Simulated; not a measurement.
# Bi4O10Ge2, PBE: a self-consistent calculation at fixed positions

Program: an electronic-structure code (development build), plane waves with its own PAW datasets. The cell is strained, with displaced atoms. It was generated, and needn't be a real material.

## Input

Lengths are in Å, energies in eV and positions fractional. Keys for the starting density, mixing and convergence are left out.

```yaml
crystal:
  lattice:
    - [-0.004553, 5.460522, -0.022014]
    - [7.75421, -2.736755, -0.000887]
    - [0.008163, 0.021545, -5.40355]
  atoms:
    - { symbol: Bi, position: [0.38949, 0.330998, 0.715224] }
    - { symbol: Bi, position: [0.602378, 0.700097, 0.235038] }
    - { symbol: Bi, position: [0.041495, 0.666081, 0.758991] }
    - { symbol: Bi, position: [0.937225, 0.331563, 0.240071] }
    - { symbol: O, position: [0.574595, 0.998216, 0.468684] }
    - { symbol: O, position: [0.407119, 0.981765, 0.965383] }
    - { symbol: O, position: [0.279869, 0.199609, 0.356154] }
    - { symbol: O, position: [0.727425, 0.794496, 0.840197] }
    - { symbol: O, position: [0.074522, 0.799562, 0.343726] }
    - { symbol: O, position: [0.919732, 0.196604, 0.847196] }
    - { symbol: Ge, position: [0.669369, 0.989591, 0.783143] }
    - { symbol: Ge, position: [0.33425, 0.007857, 0.284858] }
    - { symbol: O, position: [0.742254, 0.505914, 0.54326] }
    - { symbol: O, position: [0.261586, 0.498833, 0.021602] }
    - { symbol: O, position: [0.240262, 0.497081, 0.531239] }
    - { symbol: O, position: [0.790522, 0.502079, 0.031951] }
kpoints:
  mp_grid: { grid: [4, 3, 4], shift: [0.5, 0.0, 0.5] }
magnetization:
  spin_polarized: false
scf:
  occupations: { method: fermi_dirac }
  lower_state_search: "off"
hamiltonian:
  pseudopotentials: { kind: paw }
  xc: pbe
basis:
  ecutwfc: 420
```

## Result

- Free energy: -63846.0160 eV per cell, -3990.3760 eV per atom (its zero depends on the PAW datasets)
- Energy extrapolated to zero smearing: -63846.0160 eV per cell
- Valence electrons: 148
- k-points at the start of the run: 24
- Spin: not polarised

Electrons near each atom are the smooth valence density's integral over a sphere (radii in Å: Bi 1.40, O 0.95, Ge 1.40). The spheres may overlap, only waves up to 11 Å⁻¹ are summed, and the values aren't ionic charges.

| Atom | Electrons |
|---|---|
| Bi 1 | 12.84 |
| Bi 2 | 12.53 |
| Bi 3 | 12.83 |
| Bi 4 | 12.72 |
| O 5 | 5.89 |
| O 6 | 5.84 |
| O 7 | 5.75 |
| O 8 | 5.74 |
| O 9 | 5.64 |
| O 10 | 5.65 |
| Ge 11 | 14.80 |
| Ge 12 | 14.96 |
| O 13 | 5.70 |
| O 14 | 5.64 |
| O 15 | 5.69 |
| O 16 | 5.68 |

Long-wave Fourier components of the smooth valence density, as the integral over the cell of the density times exp(-iG·r), in electrons:

| h k l | d, Å | Re | Im |
|---|---|---|---|
| 0 1 0 | 7.752 | -2.69 | 2.08 |
| 0 0 1 | 5.403 | -0.39 | 0.94 |
| 1 -1 0 | 5.153 | -9.94 | 1.37 |
| 1 0 0 | 5.148 | -8.36 | 0.53 |
| 0 1 1 | 4.439 | -0.91 | 1.30 |
| 0 1 -1 | 4.426 | 0.34 | 6.26 |
| 0 2 0 | 3.876 | 12.0 | 3.27 |
| 1 -2 0 | 3.757 | -22.6 | 0.57 |
| 1 1 0 | 3.750 | -32.1 | -0.41 |
| 1 0 1 | 3.743 | -7.79 | 9.89 |
| 1 -1 1 | 3.741 | -11.1 | 11.6 |
| 1 -1 -1 | 3.717 | 4.75 | 6.45 |
| 1 0 -1 | 3.711 | 14.4 | 8.31 |
| 0 2 1 | 3.154 | 0.52 | 2.42 |

This state isn't known to be the ground state.
